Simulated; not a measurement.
# Hg3Tl, PBE: a self-consistent calculation at fixed positions

Program: an electronic-structure code (development build), plane waves with its own PAW datasets. The cell is strained, with displaced atoms. It was generated, and needn't be a real material.

## Input

Lengths are in Å, energies in eV and positions fractional. Keys for the starting density, mixing and convergence are left out.

```yaml
crystal:
  lattice:
    - [4.517081, 0.045013, 0.000809]
    - [0.045013, 4.573726, -0.03229]
    - [0.000809, -0.03229, 4.419206]
  atoms:
    - { symbol: Hg, position: [0.99282, 0.536323, 0.456406] }
    - { symbol: Hg, position: [0.537086, 0.951841, 0.429811] }
    - { symbol: Hg, position: [0.599757, 0.531699, 0.974088] }
    - { symbol: Tl, position: [0.079979, 0.042267, 0.957867] }
kpoints:
  mp_grid: { grid: [4, 4, 4], shift: [0.5, 0.5, 0.0] }
magnetization:
  spin_polarized: false
scf:
  occupations: { method: fermi_dirac }
  lower_state_search: "off"
hamiltonian:
  pseudopotentials: { kind: paw }
  xc: pbe
basis:
  ecutwfc: 420
```

## Result

- Free energy: -52883.5604 eV per cell, -13220.8901 eV per atom (its zero depends on the PAW datasets)
- Energy extrapolated to zero smearing: -52883.5346 eV per cell
- Valence electrons: 73
- k-points at the start of the run: 32
- Spin: not polarised

Electrons near each atom are the smooth valence density's integral over a sphere (radii in Å: Hg 1.40, Tl 1.40). The spheres may overlap, only waves up to 11 Å⁻¹ are summed, and the values aren't ionic charges.

| Atom | Electrons |
|---|---|
| Hg 1 | 18.65 |
| Hg 2 | 18.65 |
| Hg 3 | 18.66 |
| Tl 4 | 11.31 |

Long-wave Fourier components of the smooth valence density, as its integral over the cell times exp(-iG·r), in electrons:

| h k l | d, Å | Re | Im |
|---|---|---|---|
| 0 1 0 | 4.573 | -6.81 | 9.06 |
| 1 0 0 | 4.516 | -4.19 | 9.19 |
| 0 0 1 | 4.419 | -4.86 | -6.01 |
| 1 1 0 | 3.246 | -11.9 | -13.5 |
| 0 1 -1 | 3.201 | -7.43 | -3.58 |
| 1 -1 0 | 3.182 | -4.84 | -4.00 |
| 1 0 1 | 3.159 | -4.20 | 2.73 |
| 1 0 -1 | 3.158 | -6.43 | -0.97 |
| 0 1 1 | 3.155 | -2.31 | -7.74 |
| 1 1 -1 | 2.628 | 29.3 | -23.2 |
| 1 1 1 | 2.604 | 34.1 | -3.20 |
| 1 -1 1 | 2.595 | 36.5 | 1.96 |
| 1 -1 -1 | 2.570 | 30.8 | -17.7 |
| 0 2 0 | 2.286 | 29.0 | -4.87 |

This state isn't known to be the ground state.
